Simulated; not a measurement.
# Cd6Lu2, a composed functional: a self-consistent calculation at fixed positions

Program: an electronic-structure code (development build), plane waves with its own PAW datasets. The cell is a known structure type with other elements put in, at an estimated volume, with no exact symmetry. It was generated, and needn't be a real material.

## Input

Lengths are in Å, energies in eV and positions fractional. Keys for the starting density, mixing and convergence are left out.

```yaml
crystal:
  lattice:
    - [3.657898, 5.42004376, -0.01842225]
    - [3.65829827, -5.420315, -0.01808599]
    - [0.02439571, 0.00015238, -4.91615659]
  atoms:
    - { symbol: Cd, position: [0.298547, 0.098587, 0.785869] }
    - { symbol: Cd, position: [0.730768, 0.884733, 0.253869] }
    - { symbol: Cd, position: [0.128115, 0.329672, 0.267221] }
    - { symbol: Cd, position: [0.879833, 0.733389, 0.751372] }
    - { symbol: Lu, position: [0.364936, 0.642023, 0.730725] }
    - { symbol: Lu, position: [0.648497, 0.379317, 0.275739] }
    - { symbol: Cd, position: [0.833284, 0.190954, 0.768024] }
    - { symbol: Cd, position: [0.177943, 0.830316, 0.244692] }
kpoints:
  mp_grid: { grid: [3, 3, 4], shift: [0.0, 0.0, 0.5] }
magnetization:
  spin_polarized: false
scf:
  occupations: { method: fermi_dirac }
  lower_state_search: "off"
hamiltonian:
  pseudopotentials: { kind: paw }
  xc: { exchange: { rpbe: 0.13, rpw86: 0.87 }, correlation: pbe }
basis:
  ecutwfc: 420
```

## Result

- Free energy: -79370.7673 eV per cell, -9921.3459 eV per atom (its zero depends on the PAW datasets)
- Energy extrapolated to zero smearing: -79370.6931 eV per cell
- Valence electrons: 170
- k-points at the start of the run: 18
- Spin: not polarised

Electrons near each atom are the smooth valence density's integral over a sphere (radii in Å: Cd 1.40, Lu 1.40). The spheres may overlap, only waves up to 11 Å⁻¹ are summed, and the values aren't ionic charges.

| Atom | Electrons |
|---|---|
| Cd 1 | 18.78 |
| Cd 2 | 18.78 |
| Cd 3 | 18.78 |
| Cd 4 | 18.81 |
| Lu 5 | 22.74 |
| Lu 6 | 22.72 |
| Cd 7 | 18.76 |
| Cd 8 | 18.79 |

Long-wave Fourier components of the smooth valence density, as its integral over the cell times exp(-iG·r), in electrons:

| h k l | d, Å | Re | Im |
|---|---|---|---|
| 0 1 0 | 6.064 | 2.49 | 4.57 |
| 1 0 0 | 6.064 | 6.67 | 0.64 |
| 1 -1 0 | 5.420 | 3.82 | -0.27 |
| 0 0 1 | 4.916 | -1.81 | -0.30 |
| 1 0 1 | 3.834 | 13.0 | -4.53 |
| 0 1 1 | 3.834 | -2.09 | 4.84 |
| 0 1 -1 | 3.804 | 17.9 | -7.86 |
| 1 0 -1 | 3.803 | -8.06 | 0.40 |
| 1 1 0 | 3.658 | 18.1 | -0.38 |
| 1 -1 1 | 3.642 | -8.38 | -4.51 |
| 1 -1 -1 | 3.641 | 8.00 | -2.48 |
| 1 -2 0 | 3.240 | 0.77 | -15.1 |
| 2 -1 0 | 3.240 | 2.58 | 9.97 |
| 0 2 0 | 3.032 | -34.5 | 11.9 |

This state isn't known to be the ground state.
